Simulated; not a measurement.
# OC3H4, a composed functional: a self-consistent calculation at fixed positions

Program: an electronic-structure code (development build), plane waves with its own PAW datasets. The system is an isolated atom, molecule or cluster in a periodic box.

## Input

Lengths are in Å, energies in eV and positions fractional. Keys for the starting density, mixing and convergence are left out.

```yaml
crystal:
  lattice:
    - [13.354095, 0.0, 0.0]
    - [0.0, 12.471682, 0.0]
    - [0.0, 0.0, 10.750098]
  atoms:
    - { symbol: O, position: [0.352780612, 0.503822874, 0.43823468] }
    - { symbol: C, position: [0.408358496, 0.556399524, 0.499015001] }
    - { symbol: C, position: [0.520903988, 0.562284039, 0.467374343] }
    - { symbol: C, position: [0.560459911, 0.455640616, 0.486936477] }
    - { symbol: H, position: [0.377280261, 0.617482215, 0.56176532] }
    - { symbol: H, position: [0.563969989, 0.622258981, 0.442525978] }
    - { symbol: H, position: [0.526182933, 0.377741019, 0.511373017] }
    - { symbol: H, position: [0.647219388, 0.460436187, 0.470937888] }
kpoints:
  mp_grid: { grid: [1, 1, 1], shift: [0.0, 0.0, 0.0] }
magnetization:
  spin_polarized: false
scf:
  occupations: { method: fixed }
  lower_state_search: "off"
hamiltonian:
  pseudopotentials: { kind: paw }
  xc: { exchange: { slater: 0.87, pbe: 0.13 }, correlation: lyp }
basis:
  ecutwfc: 420
```

## Result

- Free energy: -1325.7852 eV per cell, -165.7231 eV per atom (its zero depends on the PAW datasets)
- Valence electrons: 22
- k-points at the start of the run: 1
- Spin: not polarised

Electrons near each atom are the smooth valence density's integral over a sphere (radii in Å: O 0.95, C 1.06, H 0.66). The spheres may overlap, only waves up to 11 Å⁻¹ are summed, and the values aren't ionic charges.

| Atom | Electrons |
|---|---|
| O 1 | 5.94 |
| C 2 | 5.17 |
| C 3 | 4.46 |
| C 4 | 4.21 |
| H 5 | 0.85 |
| H 6 | 0.99 |
| H 7 | 0.81 |
| H 8 | 0.76 |

Long-wave Fourier components of the smooth valence density, as its integral over the cell times exp(-iG·r), in electrons:

| h k l | d, Å | Re | Im |
|---|---|---|---|
| 1 0 0 | 13.354 | -17.3 | -4.37 |
| 0 1 0 | 12.472 | -19.9 | 2.22 |
| 0 0 1 | 10.750 | -20.4 | -3.51 |
| 1 1 0 | 9.115 | 17.0 | 2.38 |
| 1 -1 0 | 9.115 | 14.1 | 6.09 |
| 1 0 1 | 8.374 | 15.0 | 6.39 |
| 1 0 -1 | 8.374 | 17.3 | 1.38 |
| 0 1 1 | 8.143 | 18.7 | 1.35 |
| 0 1 -1 | 8.143 | 18.3 | -5.39 |
| 1 1 1 | 6.952 | -14.9 | -4.29 |
| 1 1 -1 | 6.952 | -16.9 | 0.12 |
| 1 -1 1 | 6.952 | -11.7 | -8.02 |
| 1 -1 -1 | 6.952 | -14.7 | -2.92 |
| 2 0 0 | 6.677 | 7.05 | 4.35 |

This state isn't known to be the ground state.
